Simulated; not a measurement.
# Ir2B2Y, PBE: a self-consistent calculation at fixed positions

Program: an electronic-structure code (development build), plane waves with its own PAW datasets. The cell is a known structure type with other elements put in, at an estimated volume. It was generated, and needn't be a real material.

## Input

Lengths are in Å, energies in eV and positions fractional. Keys for the starting density, mixing and convergence are left out.

```yaml
crystal:
  lattice:
    - [0.0, 3.630317, 0.0]
    - [3.630317, 0.0, 0.0]
    - [1.815158, 1.815158, -4.753137]
  atoms:
    - { symbol: Ir, position: [0.75, 0.25, 0.5] }
    - { symbol: Ir, position: [0.25, 0.75, 0.5] }
    - { symbol: B, position: [0.378, 0.378, 0.244] }
    - { symbol: B, position: [0.622, 0.622, 0.756] }
    - { symbol: "Y", position: [0.0, 0.0, 0.0] }
kpoints:
  mp_grid: { grid: [5, 5, 4], shift: [0.0, 0.0, 0.5] }
magnetization:
  spin_polarized: false
scf:
  occupations: { method: fermi_dirac }
  lower_state_search: "off"
hamiltonian:
  pseudopotentials: { kind: paw }
  xc: pbe
basis:
  ecutwfc: 420
```

## Result

- Free energy: -28033.7496 eV per cell, -5606.7499 eV per atom (its zero depends on the PAW datasets)
- Energy extrapolated to zero smearing: -28033.7155 eV per cell
- Valence electrons: 51
- k-points at the start of the run: 30
- Spin: not polarised

Electrons near each atom are the smooth valence density's integral over a sphere (radii in Å: Ir 1.40, B 1.15, Y 1.40). The spheres may overlap, only waves up to 11 Å⁻¹ are summed, and the values aren't ionic charges.

| Atom | Electrons |
|---|---|
| Ir 1 | 16.69 |
| Ir 2 | 16.69 |
| B 3 | 3.10 |
| B 4 | 3.10 |
| Y 5 | 9.11 |

Long-wave Fourier components of the smooth valence density, as its integral over the cell times exp(-iG·r), in electrons:

| h k l | d, Å | Re | Im |
|---|---|---|---|
| 0 0 1 | 4.753 | -19.1 | 0.00 |
| 0 1 0 | 3.391 | 3.69 | 0.00 |
| 1 0 0 | 3.391 | 3.69 | 0.00 |
| 0 1 1 | 3.391 | 3.69 | 0.00 |
| 1 0 1 | 3.391 | 3.69 | 0.00 |
| 1 -1 0 | 2.567 | -10.3 | 0.00 |
| 1 1 1 | 2.567 | -10.3 | 0.00 |
| 0 1 2 | 2.387 | 5.02 | 0.00 |
| 0 1 -1 | 2.387 | 5.02 | 0.00 |
| 1 0 2 | 2.387 | 5.02 | 0.00 |
| 1 0 -1 | 2.387 | 5.02 | 0.00 |
| 0 0 2 | 2.377 | 17.0 | 0.00 |
| 1 1 0 | 2.259 | 17.5 | 0.00 |
| 1 1 2 | 2.259 | 17.5 | 0.00 |

This state isn't known to be the ground state.
